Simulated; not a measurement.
# ZrGa3, HSE06: a self-consistent calculation at fixed positions

Program: an electronic-structure code (development build), plane waves with its own PAW datasets. The cell is a known structure type with other elements put in, at an estimated volume. It was generated, and needn't be a real material.

## Input

Lengths are in Å, energies in eV and positions fractional. Keys for the starting density, mixing and convergence are left out.

```yaml
crystal:
  lattice:
    - [0.0, 3.793688, 0.0]
    - [3.793688, 0.0, 0.0]
    - [1.896844, 1.896844, -4.39155]
  atoms:
    - { symbol: Zr, position: [0.0, 0.0, 0.0] }
    - { symbol: Ga, position: [0.5, 0.5, 0.0] }
    - { symbol: Ga, position: [0.25, 0.75, 0.5] }
    - { symbol: Ga, position: [0.75, 0.25, 0.5] }
kpoints:
  mp_grid: { grid: [3, 3, 3], shift: [0, 0, 0] }
magnetization:
  spin_polarized: false
scf:
  occupations: { method: fermi_dirac }
hamiltonian:
  pseudopotentials: { kind: paw }
  xc: hse06
basis:
  ecutwfc: 420
```

## Result

The hybrid ran on the mesh above. Its free energy and density were then corrected to a 5×5×4 mesh, by adding the change that a PBE run showed between the two meshes.

- Free energy: -15538.3790 eV per cell, -3884.5947 eV per atom (its zero depends on the PAW datasets)
- Valence electrons: 51
- k-points at the start of the run: 6
- Spin: not polarised

Electrons near each atom are the smooth valence density's integral over a sphere (radii in Å: Zr 1.40, Ga 1.40). The spheres may overlap, only waves up to 11 Å⁻¹ are summed, and the values aren't ionic charges.

| Atom | Electrons |
|---|---|
| Zr 1 | 10.29 |
| Ga 2 | 12.29 |
| Ga 3 | 12.24 |
| Ga 4 | 12.24 |

Long-wave Fourier components of the smooth valence density, as its integral over the cell times exp(-iG·r), in electrons:

| h k l | d, Å | Re | Im |
|---|---|---|---|
| 0 0 1 | 4.391 | -2.35 | 0.00 |
| 0 1 0 | 3.483 | -2.84 | 0.00 |
| 0 1 1 | 3.483 | -2.83 | 0.00 |
| 1 0 0 | 3.483 | -2.84 | 0.00 |
| 1 0 1 | 3.483 | -2.83 | 0.00 |
| 1 1 1 | 2.683 | -3.44 | 0.00 |
| 1 -1 0 | 2.683 | -3.43 | 0.00 |
| 0 1 2 | 2.318 | -3.71 | 0.00 |
| 0 1 -1 | 2.318 | -3.72 | 0.00 |
| 1 0 2 | 2.318 | -3.71 | 0.00 |
| 1 0 -1 | 2.318 | -3.72 | 0.00 |
| 1 1 0 | 2.289 | 26.9 | 0.00 |
| 1 1 2 | 2.289 | 26.9 | 0.00 |
| 1 -1 1 | 2.289 | 26.9 | 0.00 |

This state isn't known to be the ground state.
